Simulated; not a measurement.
# Ta3Bi3Tb3, r2SCAN: a self-consistent calculation at fixed positions

Program: an electronic-structure code (development build), plane waves with its own PAW datasets. The cell is a known structure type with other elements put in, at an estimated volume. It was generated, and needn't be a real material.

## Input

Lengths are in Å, energies in eV and positions fractional. Keys for the starting density, mixing and convergence are left out.

```yaml
crystal:
  lattice:
    - [4.116134, 7.12935, 0.0]
    - [-4.116134, 7.12935, 0.0]
    - [0.0, 0.0, 4.878417]
  atoms:
    - { symbol: Ta, position: [0.4195, 0.5805, 0.0] }
    - { symbol: Ta, position: [0.5805, 0.0, 0.0] }
    - { symbol: Ta, position: [0.0, 0.4195, 0.0] }
    - { symbol: Bi, position: [0.0, 0.0, 0.0] }
    - { symbol: Tb, position: [0.241, 0.0, 0.5] }
    - { symbol: Tb, position: [0.0, 0.759, 0.5] }
    - { symbol: Tb, position: [0.759, 0.241, 0.5] }
    - { symbol: Bi, position: [0.6667, 0.6666, 0.5] }
    - { symbol: Bi, position: [0.3333, 0.3334, 0.5] }
kpoints:
  mp_grid: { grid: [3, 3, 4], shift: [0.0, 0.0, 0.5] }
magnetization:
  spin_polarized: false
scf:
  occupations: { method: fermi_dirac }
hamiltonian:
  pseudopotentials: { kind: paw }
  xc: r2scan
basis:
  ecutwfc: 500
```

## Result

- Free energy: -96912.7937 eV per cell, -10768.0882 eV per atom (its zero depends on the PAW datasets)
- Energy extrapolated to zero smearing: -96912.4920 eV per cell
- Valence electrons: 141
- k-points at the start of the run: 18 (the crystal's symmetry wasn't imposed)
- Spin: not polarised

Electrons near each atom are the smooth valence density's integral over a sphere (radii in Å: Ta 1.40, Bi 1.40, Tb 1.40). The spheres may overlap, only waves up to 11 Å⁻¹ are summed, and the values aren't ionic charges.

| Atom | Electrons |
|---|---|
| Ta 1 | 10.62 |
| Ta 2 | 10.62 |
| Ta 3 | 10.62 |
| Bi 4 | 13.02 |
| Tb 5 | 16.78 |
| Tb 6 | 16.77 |
| Tb 7 | 16.77 |
| Bi 8 | 12.86 |
| Bi 9 | 12.86 |

Long-wave Fourier components of the smooth valence density, as its integral over the cell times exp(-iG·r), in electrons:

| h k l | d, Å | Re | Im |
|---|---|---|---|
| 0 1 0 | 7.129 | 10.5 | 0.00 |
| 1 0 0 | 7.129 | 10.5 | 0.00 |
| 1 1 0 | 7.129 | 10.5 | 0.00 |
| 0 0 1 | 4.878 | -27.9 | -0.01 |
| 1 -1 0 | 4.116 | 8.09 | -10.8 |
| 1 2 0 | 4.116 | 8.09 | -10.8 |
| 2 1 0 | 4.116 | 8.09 | 10.8 |
| 0 1 1 | 4.026 | -1.38 | 0.00 |
| 0 1 -1 | 4.026 | -1.38 | 0.00 |
| 1 0 1 | 4.026 | -1.39 | 0.00 |
| 1 0 -1 | 4.026 | -1.39 | 0.00 |
| 1 1 1 | 4.026 | -1.39 | 0.00 |
| 1 1 -1 | 4.026 | -1.39 | 0.00 |
| 0 2 0 | 3.565 | 3.01 | 0.00 |

This state isn't known to be the ground state.
